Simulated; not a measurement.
# V2O4Li2, PBE +U: a self-consistent calculation at fixed positions

Program: an electronic-structure code (development build), plane waves with its own PAW datasets. The cell matches entry 1529719 of the Crystallography Open Database, at 0.969 times its volume per atom.

## Input

Lengths are in Å, energies in eV and positions fractional. Keys for the starting density, mixing and convergence are left out.

```yaml
crystal:
  lattice:
    - [1.40359994, -0.81037082, 9.74445533]
    - [-1.40359994, 0.81037082, 4.87222766]
    - [1.40359994, 2.43111246, 0.0]
  symmetry: { detect: false, time_reversal: true }
  atoms:
    - { symbol: V, position: [0.0, 0.5, 0.5], spin: 2.0 }
    - { symbol: V, position: [0.5, 0.5, 0.0], spin: 2.0 }
    - { symbol: O, position: [0.2418, 0.2418, 0.0] }
    - { symbol: O, position: [0.7418, 0.2418, 0.5] }
    - { symbol: O, position: [0.2582, 0.7582, 0.5] }
    - { symbol: O, position: [0.7582, 0.7582, 0.0] }
    - { symbol: Li, position: [0.0, 0.0, 0.0] }
    - { symbol: Li, position: [0.5, 0.0, 0.5] }
kpoints:
  mp_grid: { grid: [4, 7, 6], shift: [0.5, 0.0, 0.0] }
magnetization:
  spin_polarized: true
scf:
  occupations: { method: fermi_dirac, width: 0.042 }
  lower_state_search: standard
hamiltonian:
  pseudopotentials: { kind: paw }
  xc: pbe
  hubbard:
    projectors: all-electron-ortho-atomic
    sites: [{ species: V, l: d, u_eff: 2.44 }]
basis:
  ecutwfc: 420
```

## Result

- Free energy: -8507.8232 eV per cell, -1063.4779 eV per atom (its zero depends on the PAW datasets)
- Energy extrapolated to zero smearing: -8507.8232 eV per cell
- Valence electrons: 56
- k-points at the start of the run: 84
- Spin: collinear
- Total spin moment of the cell: about 0.0 μB

Electrons near each atom are the smooth valence density's integral over a sphere (radii in Å: V 1.40, O 0.95, Li 1.40). The spheres may overlap, only waves up to 11 Å⁻¹ are summed, and the values aren't ionic charges. The spin moments are the program's own, from other spheres that don't overlap.

| Atom | Electrons | Spin moment, μB |
|---|---|---|
| V 1 | 13.46 | -1.38 |
| V 2 | 13.46 | 1.38 |
| O 3 | 5.84 | 0.00 |
| O 4 | 5.84 | 0.00 |
| O 5 | 5.84 | 0.00 |
| O 6 | 5.84 | 0.00 |
| Li 7 | 3.47 | 0.00 |
| Li 8 | 3.47 | 0.00 |

Long-wave Fourier components of the smooth valence density, as its integral over the cell times exp(-iG·r), in electrons:

| h k l | d, Å | Re | Im |
|---|---|---|---|
| 2 1 0 | 4.872 | -19.9 | 0.00 |
| 4 2 0 | 2.436 | 2.87 | 0.00 |
| 1 0 -1 | 2.398 | -9.71 | 0.00 |
| 1 0 1 | 2.398 | -9.71 | 0.00 |
| 0 1 0 | 2.398 | -9.63 | 0.00 |
| 1 1 1 | 2.307 | 2.12 | 0.00 |
| 2 0 0 | 2.307 | 2.10 | 0.00 |
| 1 1 -1 | 2.307 | 2.12 | 0.00 |
| 3 1 -1 | 2.024 | 26.9 | 0.00 |
| 3 1 1 | 2.024 | 26.9 | 0.00 |
| 2 2 0 | 2.024 | 26.7 | 0.00 |
| 3 2 1 | 1.869 | -4.98 | 0.00 |
| 4 1 0 | 1.869 | -4.96 | 0.00 |
| 3 2 -1 | 1.869 | -4.98 | 0.00 |

This state isn't known to be the ground state.
